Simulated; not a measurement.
# PbSe, PBE: a self-consistent calculation at fixed positions

Program: an electronic-structure code (development build), plane waves with its own PAW datasets. The cell matches entry 9000002 of the Crystallography Open Database, at 0.982 times its volume per atom.

## Input

Lengths are in Å, energies in eV and positions fractional. Keys for the starting density, mixing and convergence are left out.

```yaml
crystal:
  lattice:
    - [0.0, 3.051233, 3.051233]
    - [3.051233, 0.0, 3.051233]
    - [3.051233, 3.051233, 0.0]
  atoms:
    - { symbol: Pb, position: [0.0, 0.0, 0.0] }
    - { symbol: Se, position: [0.5, 0.5, 0.5] }
kpoints:
  mp_grid: { grid: [5, 5, 5], shift: [0.0, 0.0, 0.0] }
magnetization:
  spin_polarized: false
scf:
  occupations: { method: fermi_dirac }
  lower_state_search: "off"
hamiltonian:
  pseudopotentials: { kind: paw }
  xc: pbe
basis:
  ecutwfc: 420
```

## Result

- Free energy: -17376.6065 eV per cell, -8688.3033 eV per atom (its zero depends on the PAW datasets)
- Energy extrapolated to zero smearing: -17376.6062 eV per cell
- Valence electrons: 30
- k-points at the start of the run: 10
- Spin: not polarised

Electrons near each atom are the smooth valence density's integral over a sphere (radii in Å: Pb 1.40, Se 1.40). The spheres may overlap, only waves up to 11 Å⁻¹ are summed, and the values aren't ionic charges.

| Atom | Electrons |
|---|---|
| Pb 1 | 11.87 |
| Se 2 | 14.95 |

Long-wave Fourier components of the smooth valence density, as its integral over the cell times exp(-iG·r), in electrons:

| h k l | d, Å | Re | Im |
|---|---|---|---|
| 0 0 1 | 3.523 | -3.37 | 0.00 |
| 0 1 0 | 3.523 | -3.37 | 0.00 |
| 1 0 0 | 3.523 | -3.37 | 0.00 |
| 1 1 1 | 3.523 | -3.37 | 0.00 |
| 0 1 1 | 3.051 | 18.6 | 0.00 |
| 1 0 1 | 3.051 | 18.6 | 0.00 |
| 1 1 0 | 3.051 | 18.6 | 0.00 |
| 0 1 -1 | 2.158 | 13.2 | 0.00 |
| 1 0 -1 | 2.158 | 13.2 | 0.00 |
| 1 1 2 | 2.158 | 13.2 | 0.00 |
| 1 2 1 | 2.158 | 13.2 | 0.00 |
| 1 -1 0 | 2.158 | 13.2 | 0.00 |
| 2 1 1 | 2.158 | 13.2 | 0.00 |
| 0 1 2 | 1.840 | -3.42 | 0.00 |

This state isn't known to be the ground state.
